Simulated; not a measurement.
# Br6Au2Rb2, PBE: a self-consistent calculation at fixed positions

Program: an electronic-structure code (development build), plane waves with its own PAW datasets. The cell is strained, with displaced atoms. It was generated, and needn't be a real material.

## Input

Lengths are in Å, energies in eV and positions fractional. Keys for the starting density, mixing and convergence are left out.

```yaml
crystal:
  lattice:
    - [-0.022109, 7.136345, 0.039193]
    - [3.286174, -3.548093, 5.541987]
    - [5.325708, 3.522086, -5.428107]
  atoms:
    - { symbol: Br, position: [0.28759, 0.219361, 0.614307] }
    - { symbol: Br, position: [0.730551, 0.77494, 0.349661] }
    - { symbol: Au, position: [0.998929, 0.978768, 0.959982] }
    - { symbol: Rb, position: [0.735877, 0.269717, 0.736901] }
    - { symbol: Rb, position: [0.200468, 0.669047, 0.258019] }
    - { symbol: Au, position: [0.475457, 0.490991, 0.525479] }
    - { symbol: Br, position: [0.297524, 0.266624, 0.148664] }
    - { symbol: Br, position: [0.19244, 0.798181, 0.836541] }
    - { symbol: Br, position: [0.728693, 0.727401, 0.843857] }
    - { symbol: Br, position: [0.803528, 0.239434, 0.159607] }
kpoints:
  mp_grid: { grid: [3, 3, 3], shift: [0.0, 0.5, 0.5] }
magnetization:
  spin_polarized: false
scf:
  occupations: { method: fermi_dirac }
  lower_state_search: "off"
hamiltonian:
  pseudopotentials: { kind: paw }
  xc: pbe
basis:
  ecutwfc: 420
```

## Result

- Free energy: -49536.4876 eV per cell, -4953.6488 eV per atom (its zero depends on the PAW datasets)
- Energy extrapolated to zero smearing: -49536.4865 eV per cell
- Valence electrons: 98
- k-points at the start of the run: 14
- Spin: not polarised

Electrons near each atom are the smooth valence density's integral over a sphere (radii in Å: Br 1.40, Au 1.40, Rb 1.40). The spheres may overlap, only waves up to 11 Å⁻¹ are summed, and the values aren't ionic charges.

| Atom | Electrons |
|---|---|
| Br 1 | 6.74 |
| Br 2 | 6.09 |
| Au 3 | 18.42 |
| Rb 4 | 7.45 |
| Rb 5 | 7.47 |
| Au 6 | 18.19 |
| Br 7 | 6.04 |
| Br 8 | 6.70 |
| Br 9 | 6.39 |
| Br 10 | 6.09 |

Long-wave Fourier components of the smooth valence density, as its integral over the cell times exp(-iG·r), in electrons:

| h k l | d, Å | Re | Im |
|---|---|---|---|
| 0 0 1 | 7.363 | 3.83 | 6.20 |
| 0 1 0 | 6.231 | -1.92 | 0.08 |
| 1 0 0 | 6.022 | 1.01 | -1.73 |
| 1 -1 1 | 5.962 | 4.59 | 2.50 |
| 0 1 -1 | 5.518 | 28.3 | -1.18 |
| 1 -1 0 | 5.473 | 30.5 | -3.57 |
| 1 0 1 | 5.451 | 28.3 | 2.44 |
| 0 1 1 | 4.243 | 29.9 | 7.24 |
| 1 0 -1 | 4.139 | 34.0 | 3.33 |
| 1 -1 2 | 4.091 | 37.9 | 3.24 |
| 1 1 0 | 3.695 | 27.7 | 8.39 |
| 0 0 2 | 3.681 | 7.62 | 1.45 |
| 1 -2 1 | 3.674 | 26.4 | -5.92 |
| 1 -1 -1 | 3.638 | -10.7 | -8.59 |

This state isn't known to be the ground state.
